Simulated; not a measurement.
# C6Sc2Al5, a composed functional: a self-consistent calculation at fixed positions

Program: an electronic-structure code (development build), plane waves with its own PAW datasets. The cell is a crystal's, with a point defect. It was generated, and needn't be a real material.

## Input

Lengths are in Å, energies in eV and positions fractional. Keys for the starting density, mixing and convergence are left out.

```yaml
crystal:
  lattice:
    - [3.387375, 0.017966, -0.005411]
    - [-1.678128, 2.931978, 0.009444]
    - [-0.027057, 0.038906, 16.830249]
  atoms:
    - { symbol: C, position: [0.457791, 0.718683, 0.251292] }
    - { symbol: C, position: [0.677882, 0.340381, 0.750777] }
    - { symbol: C, position: [0.329833, 0.687039, 0.604532] }
    - { symbol: C, position: [0.645615, 0.335858, 0.087004] }
    - { symbol: C, position: [0.302271, 0.636696, 0.914554] }
    - { symbol: C, position: [0.641665, 0.337715, 0.417939] }
    - { symbol: Sc, position: [0.070218, 0.071654, 0.987496] }
    - { symbol: Sc, position: [0.048113, 0.984724, 0.490827] }
    - { symbol: Al, position: [0.653357, 0.306307, 0.622842] }
    - { symbol: Al, position: [0.293891, 0.649902, 0.375257] }
    - { symbol: Al, position: [0.74073, 0.3538, 0.865353] }
    - { symbol: Al, position: [0.300378, 0.604002, 0.754017] }
    - { symbol: Al, position: [0.673506, 0.317281, 0.25202] }
kpoints:
  mp_grid: { grid: [6, 6, 1], shift: [0.5, 0.5, 0.0] }
magnetization:
  spin_polarized: false
scf:
  occupations: { method: fermi_dirac }
  lower_state_search: "off"
hamiltonian:
  pseudopotentials: { kind: paw }
  xc: { exchange: { rpw86: 0.87, rpbe: 0.13 }, correlation: pbesol }
basis:
  ecutwfc: 420
```

## Result

- Free energy: -8587.0565 eV per cell, -660.5428 eV per atom (its zero depends on the PAW datasets)
- Energy extrapolated to zero smearing: -8586.9864 eV per cell
- Valence electrons: 61
- k-points at the start of the run: 18
- Spin: not polarised

Electrons near each atom are the smooth valence density's integral over a sphere (radii in Å: C 1.06, Sc 1.40, Al 1.40). The spheres may overlap, only waves up to 11 Å⁻¹ are summed, and the values aren't ionic charges.

| Atom | Electrons |
|---|---|
| C 1 | 3.96 |
| C 2 | 4.18 |
| C 3 | 3.92 |
| C 4 | 3.16 |
| C 5 | 3.97 |
| C 6 | 3.94 |
| Sc 7 | 9.84 |
| Sc 8 | 9.86 |
| Al 9 | 2.97 |
| Al 10 | 2.77 |
| Al 11 | 3.02 |
| Al 12 | 3.01 |
| Al 13 | 2.96 |

Long-wave Fourier components of the smooth valence density, as its integral over the cell times exp(-iG·r), in electrons:

| h k l | d, Å | Re | Im |
|---|---|---|---|
| 0 0 1 | 16.830 | -1.96 | 2.76 |
| 0 0 2 | 8.415 | 13.6 | 4.89 |
| 0 0 3 | 5.610 | 1.73 | 1.54 |
| 0 0 4 | 4.207 | 12.9 | 5.05 |
| 0 0 5 | 3.366 | 0.80 | -1.45 |
| 1 0 0 | 2.949 | 2.34 | -3.44 |
| 0 1 0 | 2.941 | 3.62 | -2.17 |
| 1 -1 0 | 2.922 | 4.67 | -2.61 |
| 1 0 -1 | 2.905 | -0.94 | -2.67 |
| 1 0 1 | 2.904 | 1.87 | 0.73 |
| 0 1 1 | 2.899 | -0.36 | -4.88 |
| 0 1 -1 | 2.895 | -1.65 | -2.16 |
| 1 -1 -1 | 2.881 | 0.74 | 4.75 |
| 1 -1 1 | 2.876 | 0.82 | 0.92 |

This state isn't known to be the ground state.
